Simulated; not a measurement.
# SbF6Na, r2SCAN: a self-consistent calculation at fixed positions

Program: an electronic-structure code (development build), plane waves with its own PAW datasets. The cell matches entry 2310685 of the Crystallography Open Database, at 0.983 times its volume per atom.

## Input

Lengths are in Å, energies in eV and positions fractional. Keys for the starting density, mixing and convergence are left out.

```yaml
crystal:
  lattice:
    - [0.0, 4.068999, 4.068999]
    - [4.068999, 0.0, 4.068999]
    - [4.068999, 4.068999, 0.0]
  atoms:
    - { symbol: Sb, position: [0.0, 0.0, 0.0] }
    - { symbol: F, position: [0.783, 0.217, 0.217] }
    - { symbol: F, position: [0.217, 0.783, 0.217] }
    - { symbol: F, position: [0.217, 0.783, 0.783] }
    - { symbol: F, position: [0.783, 0.217, 0.783] }
    - { symbol: F, position: [0.217, 0.217, 0.783] }
    - { symbol: F, position: [0.783, 0.783, 0.217] }
    - { symbol: Na, position: [0.5, 0.5, 0.5] }
kpoints:
  mp_grid: { grid: [4, 4, 4], shift: [0.0, 0.0, 0.0] }
magnetization:
  spin_polarized: false
scf:
  occupations: { method: fermi_dirac }
  lower_state_search: "off"
hamiltonian:
  pseudopotentials: { kind: paw }
  xc: r2scan
basis:
  ecutwfc: 500
```

## Result

- Free energy: -12848.9851 eV per cell, -1606.1231 eV per atom (its zero depends on the PAW datasets)
- Energy extrapolated to zero smearing: -12848.9851 eV per cell
- Valence electrons: 66
- k-points at the start of the run: 8
- Spin: not polarised

Electrons near each atom are the smooth valence density's integral over a sphere (radii in Å: Sb 1.40, F 0.96, Na 1.40). The spheres may overlap, only waves up to 11 Å⁻¹ are summed, and the values aren't ionic charges.

| Atom | Electrons |
|---|---|
| Sb 1 | 16.21 |
| F 2 | 6.88 |
| F 3 | 6.88 |
| F 4 | 6.88 |
| F 5 | 6.88 |
| F 6 | 6.88 |
| F 7 | 6.88 |
| Na 8 | 8.32 |

Long-wave Fourier components of the smooth valence density, as its integral over the cell times exp(-iG·r), in electrons:

| h k l | d, Å | Re | Im |
|---|---|---|---|
| 0 0 1 | 4.699 | 11.5 | 0.00 |
| 0 1 0 | 4.699 | 11.5 | 0.00 |
| 1 0 0 | 4.699 | 11.5 | 0.00 |
| 1 1 1 | 4.699 | 11.5 | 0.00 |
| 0 1 1 | 4.069 | 31.3 | 0.00 |
| 1 0 1 | 4.069 | 31.3 | 0.00 |
| 1 1 0 | 4.069 | 31.3 | 0.00 |
| 0 1 -1 | 2.877 | 5.98 | 0.00 |
| 1 0 -1 | 2.877 | 5.98 | 0.00 |
| 1 1 2 | 2.877 | 5.98 | 0.00 |
| 1 2 1 | 2.877 | 5.98 | 0.00 |
| 1 -1 0 | 2.877 | 5.98 | 0.00 |
| 2 1 1 | 2.877 | 5.98 | 0.00 |
| 1 1 -1 | 2.454 | -0.36 | 0.00 |

This state isn't known to be the ground state.
